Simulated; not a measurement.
# VTe6AgSb2, PBE: a self-consistent calculation at fixed positions

Program: an electronic-structure code (development build), plane waves with its own PAW datasets. The cell is a known structure type with other elements put in, at an estimated volume. It was generated, and needn't be a real material.

## Input

Lengths are in Å, energies in eV and positions fractional. Keys for the starting density, mixing and convergence are left out.

```yaml
crystal:
  lattice:
    - [6.858056, 0.0, 0.0]
    - [3.429028, -5.960329, 0.0]
    - [2.185439, 0.0, -7.229413]
  atoms:
    - { symbol: V, position: [0.327, 0.346, 0.0] }
    - { symbol: Te, position: [0.3872, 0.6594, 0.7402] }
    - { symbol: Te, position: [0.9534, 0.6594, 0.2598] }
    - { symbol: Ag, position: [0.668, 0.664, 0.0] }
    - { symbol: Te, position: [0.7231, 0.0476, 0.7484] }
    - { symbol: Te, position: [0.2293, 0.0476, 0.2516] }
    - { symbol: Sb, position: [0.0511, 0.0, 0.8354] }
    - { symbol: Sb, position: [0.9489, 0.0, 0.1646] }
    - { symbol: Te, position: [0.5641, 0.3214, 0.2547] }
    - { symbol: Te, position: [0.1145, 0.3214, 0.7453] }
kpoints:
  mp_grid: { grid: [3, 3, 3], shift: [0.0, 0.0, 0.0] }
magnetization:
  spin_polarized: false
scf:
  occupations: { method: gaussian, width: 0.1499 }
  lower_state_search: "off"
hamiltonian:
  pseudopotentials: { kind: paw }
  xc: pbe
basis:
  ecutwfc: 420
```

## Result

- Free energy: -65343.5765 eV per cell, -6534.3576 eV per atom (its zero depends on the PAW datasets)
- Energy extrapolated to zero smearing: -65343.5013 eV per cell
- Valence electrons: 158
- k-points at the start of the run: 10
- Spin: not polarised

Electrons near each atom are the smooth valence density's integral over a sphere (radii in Å: V 1.40, Te 1.40, Ag 1.40, Sb 1.40). The spheres may overlap, only waves up to 11 Å⁻¹ are summed, and the values aren't ionic charges.

| Atom | Electrons |
|---|---|
| V 1 | 11.95 |
| Te 2 | 14.35 |
| Te 3 | 14.35 |
| Ag 4 | 17.88 |
| Te 5 | 14.32 |
| Te 6 | 14.32 |
| Sb 7 | 14.01 |
| Sb 8 | 14.01 |
| Te 9 | 14.28 |
| Te 10 | 14.28 |

Long-wave Fourier components of the smooth valence density, as its integral over the cell times exp(-iG·r), in electrons:

| h k l | d, Å | Re | Im |
|---|---|---|---|
| 0 0 1 | 7.229 | 40.1 | 0.00 |
| 0 1 0 | 5.960 | 9.74 | -4.47 |
| 1 0 0 | 5.750 | 10.2 | -3.90 |
| 1 1 0 | 5.750 | 10.2 | 3.90 |
| 1 0 1 | 5.186 | 5.22 | 0.54 |
| 1 1 1 | 5.186 | 5.22 | -0.54 |
| 0 1 1 | 4.599 | -1.34 | 4.33 |
| 0 1 -1 | 4.599 | -1.34 | 4.33 |
| 1 0 -1 | 4.030 | -7.51 | 8.54 |
| 1 1 -1 | 4.030 | -7.51 | -8.54 |
| 0 0 2 | 3.615 | -50.8 | 0.00 |
| 1 0 2 | 3.484 | -15.9 | 11.9 |
| 1 1 2 | 3.484 | -15.9 | -11.9 |
| 1 2 0 | 3.399 | 39.8 | -0.48 |

This state isn't known to be the ground state.
